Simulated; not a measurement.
# N2Mg4F2, PBE: a self-consistent calculation at fixed positions

Program: an electronic-structure code (development build), plane waves with its own PAW datasets. The cell is strained, with displaced atoms. It was generated, and needn't be a real material.

## Input

Lengths are in Å, energies in eV and positions fractional. Keys for the starting density, mixing and convergence are left out.

```yaml
crystal:
  lattice:
    - [-0.01701, 4.135727, 0.009834]
    - [4.156477, -0.01701, 0.018609]
    - [2.047413, 2.047562, -4.914629]
  atoms:
    - { symbol: "N", position: [0.502155, 0.506179, 0.995313] }
    - { symbol: "N", position: [0.250232, 0.744083, 0.503748] }
    - { symbol: Mg, position: [0.153271, 0.157702, 0.68168] }
    - { symbol: Mg, position: [0.90777, 0.409287, 0.184512] }
    - { symbol: Mg, position: [0.590446, 0.090695, 0.820537] }
    - { symbol: Mg, position: [0.842897, 0.840968, 0.319864] }
    - { symbol: F, position: [0.001382, 0.998306, 0.002865] }
    - { symbol: F, position: [0.748093, 0.250553, 0.500832] }
kpoints:
  mp_grid: { grid: [5, 5, 4], shift: [0.5, 0.0, 0.0] }
magnetization:
  spin_polarized: false
scf:
  occupations: { method: fermi_dirac }
  lower_state_search: "off"
hamiltonian:
  pseudopotentials: { kind: paw }
  xc: pbe
basis:
  ecutwfc: 420
```

## Result

- Free energy: -10071.3767 eV per cell, -1258.9221 eV per atom (its zero depends on the PAW datasets)
- Energy extrapolated to zero smearing: -10071.3706 eV per cell
- Valence electrons: 64
- k-points at the start of the run: 51
- Spin: not polarised

Electrons near each atom are the smooth valence density's integral over a sphere (radii in Å: N 1.02, Mg 1.40, F 0.96). The spheres may overlap, only waves up to 11 Å⁻¹ are summed, and the values aren't ionic charges.

| Atom | Electrons |
|---|---|
| N 1 | 4.67 |
| N 2 | 4.67 |
| Mg 3 | 10.78 |
| Mg 4 | 10.91 |
| Mg 5 | 10.83 |
| Mg 6 | 10.90 |
| F 7 | 7.04 |
| F 8 | 7.04 |

Long-wave Fourier components of the smooth valence density, as its integral over the cell times exp(-iG·r), in electrons:

| h k l | d, Å | Re | Im |
|---|---|---|---|
| 0 0 1 | 4.929 | -0.10 | 0.08 |
| 0 1 0 | 3.842 | 9.99 | -9.83 |
| 1 0 0 | 3.820 | 10.3 | 10.2 |
| 0 1 1 | 3.817 | 10.2 | 10.1 |
| 1 0 1 | 3.807 | 9.74 | -10.2 |
| 1 -1 0 | 2.944 | 0.00 | 0.06 |
| 1 1 1 | 2.920 | -0.01 | 0.08 |
| 0 1 -1 | 2.589 | -10.7 | -10.8 |
| 1 0 -1 | 2.579 | -11.3 | 11.0 |
| 1 0 2 | 2.567 | -11.6 | -11.4 |
| 0 1 2 | 2.566 | -10.7 | 10.9 |
| 1 -1 1 | 2.531 | 4.49 | -0.12 |
| 1 -1 -1 | 2.524 | 5.06 | -0.14 |
| 1 1 0 | 2.523 | 5.18 | -0.11 |

This state isn't known to be the ground state.
